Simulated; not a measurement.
# Tb2H2Cd2, r2SCAN: a self-consistent calculation at fixed positions

Program: an electronic-structure code (development build), plane waves with its own PAW datasets. The cell is a known structure type with other elements put in, at an estimated volume. It was generated, and needn't be a real material.

## Input

Lengths are in Å, energies in eV and positions fractional. Keys for the starting density, mixing and convergence are left out.

```yaml
crystal:
  lattice:
    - [3.860468, 0.0, 0.0]
    - [0.0, 3.860468, 0.0]
    - [0.0, 0.0, 7.463041]
  atoms:
    - { symbol: Tb, position: [0.0, 0.5, 0.2] }
    - { symbol: Tb, position: [0.5, 0.0, 0.8] }
    - { symbol: H, position: [0.0, 0.0, 0.0] }
    - { symbol: H, position: [0.5, 0.5, 0.0] }
    - { symbol: Cd, position: [0.0, 0.5, 0.7] }
    - { symbol: Cd, position: [0.5, 0.0, 0.3] }
kpoints:
  mp_grid: { grid: [5, 5, 3], shift: [0.0, 0.0, 0.0] }
magnetization:
  spin_polarized: false
scf:
  occupations: { method: cold, width: 0.1426 }
hamiltonian:
  pseudopotentials: { kind: paw }
  xc: r2scan
basis:
  ecutwfc: 500
```

## Result

- Free energy: -36470.9971 eV per cell, -6078.4995 eV per atom (its zero depends on the PAW datasets)
- Energy extrapolated to zero smearing: -36470.9739 eV per cell
- Valence electrons: 80
- k-points at the start of the run: 38 (the crystal's symmetry wasn't imposed)
- Spin: not polarised

Electrons near each atom are the smooth valence density's integral over a sphere (radii in Å: Tb 1.40, H 0.66, Cd 1.40). The spheres may overlap, only waves up to 11 Å⁻¹ are summed, and the values aren't ionic charges.

| Atom | Electrons |
|---|---|
| Tb 1 | 16.89 |
| Tb 2 | 16.89 |
| H 3 | 0.64 |
| H 4 | 0.64 |
| Cd 5 | 18.94 |
| Cd 6 | 18.94 |

Long-wave Fourier components of the smooth valence density, as its integral over the cell times exp(-iG·r), in electrons:

| h k l | d, Å | Re | Im |
|---|---|---|---|
| 0 0 1 | 7.463 | 1.04 | 0.00 |
| 0 0 2 | 3.732 | -44.7 | 0.00 |
| 0 1 1 | 3.429 | 0.00 | -3.64 |
| 0 1 -1 | 3.429 | 0.00 | 3.64 |
| 1 0 1 | 3.429 | 0.00 | 3.64 |
| 1 0 -1 | 3.429 | 0.00 | -3.64 |
| 1 1 0 | 2.730 | -45.0 | 0.00 |
| 1 -1 0 | 2.730 | -45.0 | 0.00 |
| 0 1 2 | 2.683 | -0.01 | 27.0 |
| 0 1 -2 | 2.683 | -0.01 | -27.0 |
| 1 0 2 | 2.683 | -0.01 | -27.0 |
| 1 0 -2 | 2.683 | -0.01 | 27.0 |
| 1 1 1 | 2.564 | 2.25 | 0.00 |
| 1 1 -1 | 2.564 | 2.25 | 0.00 |

This state isn't known to be the ground state.
